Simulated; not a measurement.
# Ge8As8, revPBE: a self-consistent calculation at fixed positions

Program: an electronic-structure code (development build), plane waves with its own PAW datasets. The cell is a known structure type with other elements put in, then strained and with its atoms displaced. It was generated, and needn't be a real material.

## Input

Lengths are in Å, energies in eV and positions fractional. Keys for the starting density, mixing and convergence are left out.

```yaml
crystal:
  lattice:
    - [5.948266, -0.057906, -0.10946]
    - [-0.073852, 7.278878, 0.166218]
    - [-0.144221, 0.171716, 7.916619]
  atoms:
    - { symbol: Ge, position: [0.443666, 0.114238, 0.853054] }
    - { symbol: Ge, position: [0.015925, 0.891247, 0.371908] }
    - { symbol: Ge, position: [0.964783, 0.384273, 0.132384] }
    - { symbol: Ge, position: [0.508237, 0.60544, 0.632933] }
    - { symbol: Ge, position: [0.56214, 0.880599, 0.133042] }
    - { symbol: Ge, position: [0.958768, 0.09167, 0.645819] }
    - { symbol: Ge, position: [0.029447, 0.632468, 0.868465] }
    - { symbol: Ge, position: [0.459535, 0.362776, 0.334421] }
    - { symbol: As, position: [0.128195, 0.059798, 0.128289] }
    - { symbol: As, position: [0.36433, 0.898222, 0.60424] }
    - { symbol: As, position: [0.611519, 0.424289, 0.891452] }
    - { symbol: As, position: [0.855479, 0.573125, 0.409248] }
    - { symbol: As, position: [0.864801, 0.950968, 0.866498] }
    - { symbol: As, position: [0.64576, 0.096447, 0.387953] }
    - { symbol: As, position: [0.369595, 0.551276, 0.102524] }
    - { symbol: As, position: [0.172517, 0.43993, 0.610624] }
kpoints:
  mp_grid: { grid: [3, 3, 3], shift: [0.5, 0.5, 0.5] }
magnetization:
  spin_polarized: false
scf:
  occupations: { method: fermi_dirac, width: 0.0167 }
  lower_state_search: "off"
hamiltonian:
  pseudopotentials: { kind: paw }
  xc: revpbe
basis:
  ecutwfc: 420
```

## Result

- Free energy: -73267.1063 eV per cell, -4579.1941 eV per atom (its zero depends on the PAW datasets)
- Energy extrapolated to zero smearing: -73267.1028 eV per cell
- Valence electrons: 232
- k-points at the start of the run: 14
- Spin: not polarised

Electrons near each atom are the smooth valence density's integral over a sphere (radii in Å: Ge 1.40, As 1.40). The spheres may overlap, only waves up to 11 Å⁻¹ are summed, and the values aren't ionic charges.

| Atom | Electrons |
|---|---|
| Ge 1 | 12.80 |
| Ge 2 | 13.00 |
| Ge 3 | 12.76 |
| Ge 4 | 13.17 |
| Ge 5 | 12.69 |
| Ge 6 | 13.21 |
| Ge 7 | 12.77 |
| Ge 8 | 13.08 |
| As 9 | 14.03 |
| As 10 | 14.06 |
| As 11 | 14.12 |
| As 12 | 13.94 |
| As 13 | 14.35 |
| As 14 | 14.12 |
| As 15 | 14.19 |
| As 16 | 14.03 |

Long-wave Fourier components of the smooth valence density, as its integral over the cell times exp(-iG·r), in electrons:

| h k l | d, Å | Re | Im |
|---|---|---|---|
| 0 0 1 | 7.907 | -1.32 | 1.66 |
| 0 1 0 | 7.273 | 0.98 | -0.90 |
| 1 0 0 | 5.944 | -2.53 | -1.17 |
| 0 1 1 | 5.474 | -8.32 | -2.90 |
| 0 1 -1 | 5.239 | 4.27 | -4.92 |
| 1 0 -1 | 4.836 | -5.48 | 0.46 |
| 1 0 1 | 4.671 | 3.17 | -0.51 |
| 1 -1 0 | 4.645 | 9.32 | 1.83 |
| 1 1 0 | 4.561 | 10.4 | 11.8 |
| 1 -1 -1 | 4.107 | 5.58 | 0.64 |
| 0 0 2 | 3.953 | 0.03 | -1.79 |
| 1 1 -1 | 3.951 | 0.08 | -6.03 |
| 1 1 1 | 3.951 | -4.36 | 3.40 |
| 1 -1 1 | 3.910 | -0.35 | -0.57 |

This state isn't known to be the ground state.
